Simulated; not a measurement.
# SbS4, r2SCAN: a self-consistent calculation at fixed positions

Program: an electronic-structure code (development build), plane waves with its own PAW datasets. The cell is a known structure type with other elements put in, at an estimated volume. It was generated, and needn't be a real material.

## Input

Lengths are in Å, energies in eV and positions fractional. Keys for the starting density, mixing and convergence are left out.

```yaml
crystal:
  lattice:
    - [5.081672, 0.0, 0.0]
    - [0.0, 5.081672, 0.0]
    - [0.0, 0.0, 5.081672]
  atoms:
    - { symbol: Sb, position: [0.0, 0.0, 0.0] }
    - { symbol: S, position: [0.25, 0.25, 0.25] }
    - { symbol: S, position: [0.75, 0.75, 0.25] }
    - { symbol: S, position: [0.25, 0.75, 0.75] }
    - { symbol: S, position: [0.75, 0.25, 0.75] }
kpoints:
  mp_grid: { grid: [4, 4, 4], shift: [0.0, 0.0, 0.0] }
magnetization:
  spin_polarized: false
scf:
  occupations: { method: fermi_dirac }
  lower_state_search: "off"
hamiltonian:
  pseudopotentials: { kind: paw }
  xc: r2scan
basis:
  ecutwfc: 500
```

## Result

- Free energy: -10118.2162 eV per cell, -2023.6432 eV per atom (its zero depends on the PAW datasets)
- Energy extrapolated to zero smearing: -10118.0744 eV per cell
- Valence electrons: 39
- k-points at the start of the run: 10
- Spin: not polarised

Electrons near each atom are the smooth valence density's integral over a sphere (radii in Å: Sb 1.40, S 1.32). The spheres may overlap, only waves up to 11 Å⁻¹ are summed, and the values aren't ionic charges.

| Atom | Electrons |
|---|---|
| Sb 1 | 13.79 |
| S 2 | 5.21 |
| S 3 | 5.21 |
| S 4 | 5.21 |
| S 5 | 5.21 |

Long-wave Fourier components of the smooth valence density, as its integral over the cell times exp(-iG·r), in electrons:

| h k l | d, Å | Re | Im |
|---|---|---|---|
| 0 0 1 | 5.082 | 11.9 | 0.00 |
| 0 1 0 | 5.082 | 11.9 | 0.00 |
| 1 0 0 | 5.082 | 11.9 | 0.00 |
| 0 1 1 | 3.593 | 9.84 | 0.00 |
| 0 1 -1 | 3.593 | 9.84 | 0.00 |
| 1 0 1 | 3.593 | 9.84 | 0.00 |
| 1 0 -1 | 3.593 | 9.84 | 0.00 |
| 1 1 0 | 3.593 | 9.84 | 0.00 |
| 1 -1 0 | 3.593 | 9.84 | 0.00 |
| 1 1 1 | 2.934 | 8.68 | 9.91 |
| 1 1 -1 | 2.934 | 8.68 | -9.91 |
| 1 -1 1 | 2.934 | 8.68 | -9.91 |
| 1 -1 -1 | 2.934 | 8.68 | 9.91 |
| 0 0 2 | 2.541 | 0.46 | 0.00 |

This state isn't known to be the ground state.
